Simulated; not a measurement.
# Ag2Ni4O8, PBE: a self-consistent calculation at fixed positions

Program: an electronic-structure code (development build), plane waves with its own PAW datasets. The cell is a known structure type with other elements put in, at an estimated volume. It was generated, and needn't be a real material.

## Input

Lengths are in Å, energies in eV and positions fractional. Keys for the starting density, mixing and convergence are left out.

```yaml
crystal:
  lattice:
    - [0.0, 4.21022733, 4.21022733]
    - [4.21022733, 0.0, 4.21022733]
    - [4.21022733, 4.21022733, 0.0]
  atoms:
    - { symbol: Ag, position: [0.375, 0.375, 0.375] }
    - { symbol: Ag, position: [0.625, 0.625, 0.625] }
    - { symbol: Ni, position: [0.0, 0.0, 0.0], spin: 2.0 }
    - { symbol: Ni, position: [0.5, 0.0, 0.0], spin: 2.0 }
    - { symbol: Ni, position: [0.0, 0.0, 0.5], spin: -2.0 }
    - { symbol: Ni, position: [0.0, 0.5, 0.0], spin: -2.0 }
    - { symbol: O, position: [0.22968, 0.22968, 0.22968] }
    - { symbol: O, position: [0.18904, 0.77032, 0.77032] }
    - { symbol: O, position: [0.22968, 0.22968, 0.81096] }
    - { symbol: O, position: [0.77032, 0.18904, 0.77032] }
    - { symbol: O, position: [0.81096, 0.22968, 0.22968] }
    - { symbol: O, position: [0.77032, 0.77032, 0.77032] }
    - { symbol: O, position: [0.22968, 0.81096, 0.22968] }
    - { symbol: O, position: [0.77032, 0.77032, 0.18904] }
kpoints:
  mp_grid: { grid: [4, 4, 4], shift: [0.0, 0.0, 0.0] }
magnetization:
  spin_polarized: true
scf:
  occupations: { method: fermi_dirac, width: 0.0202 }
hamiltonian:
  pseudopotentials: { kind: paw }
  xc: pbe
basis:
  ecutwfc: 420
```

## Result

- Free energy: -43067.9492 eV per cell, -3076.2821 eV per atom (its zero depends on the PAW datasets)
- Energy extrapolated to zero smearing: -43067.9444 eV per cell
- Valence electrons: 158
- k-points at the start of the run: 18
- Spin: collinear
- Total spin moment of the cell: about 0.0 μB

Electrons near each atom are the smooth valence density's integral over a sphere (radii in Å: Ag 1.40, Ni 1.38, O 0.95). The spheres may overlap, only waves up to 11 Å⁻¹ are summed, and the values aren't ionic charges. The spin moments are the program's own, from other spheres that don't overlap.

| Atom | Electrons | Spin moment, μB |
|---|---|---|
| Ag 1 | 18.13 | 0.00 |
| Ag 2 | 18.13 | 0.00 |
| Ni 3 | 18.41 | 0.29 |
| Ni 4 | 18.41 | 0.29 |
| Ni 5 | 18.41 | -0.29 |
| Ni 6 | 18.41 | -0.29 |
| O 7 | 5.63 | -0.01 |
| O 8 | 5.63 | -0.01 |
| O 9 | 5.63 | 0.01 |
| O 10 | 5.63 | 0.01 |
| O 11 | 5.63 | -0.01 |
| O 12 | 5.63 | -0.01 |
| O 13 | 5.63 | 0.01 |
| O 14 | 5.63 | 0.01 |

Long-wave Fourier components of the smooth valence density, as its integral over the cell times exp(-iG·r), in electrons:

| h k l | d, Å | Re | Im |
|---|---|---|---|
| 0 0 1 | 4.862 | 17.1 | 0.00 |
| 0 1 0 | 4.862 | 17.1 | 0.00 |
| 1 0 0 | 4.862 | 17.1 | 0.00 |
| 1 1 1 | 4.862 | -17.1 | 0.00 |
| 0 1 -1 | 2.977 | 27.3 | 0.00 |
| 1 0 -1 | 2.977 | 27.3 | 0.00 |
| 1 1 2 | 2.977 | -27.3 | 0.00 |
| 1 2 1 | 2.977 | -27.3 | 0.00 |
| 1 -1 0 | 2.977 | 27.3 | 0.00 |
| 2 1 1 | 2.977 | -27.3 | 0.00 |
| 0 1 2 | 2.539 | 38.1 | 0.00 |
| 0 2 1 | 2.539 | 38.1 | 0.00 |
| 1 0 2 | 2.539 | 38.1 | 0.00 |
| 1 1 -1 | 2.539 | -38.1 | 0.00 |

This state isn't known to be the ground state.
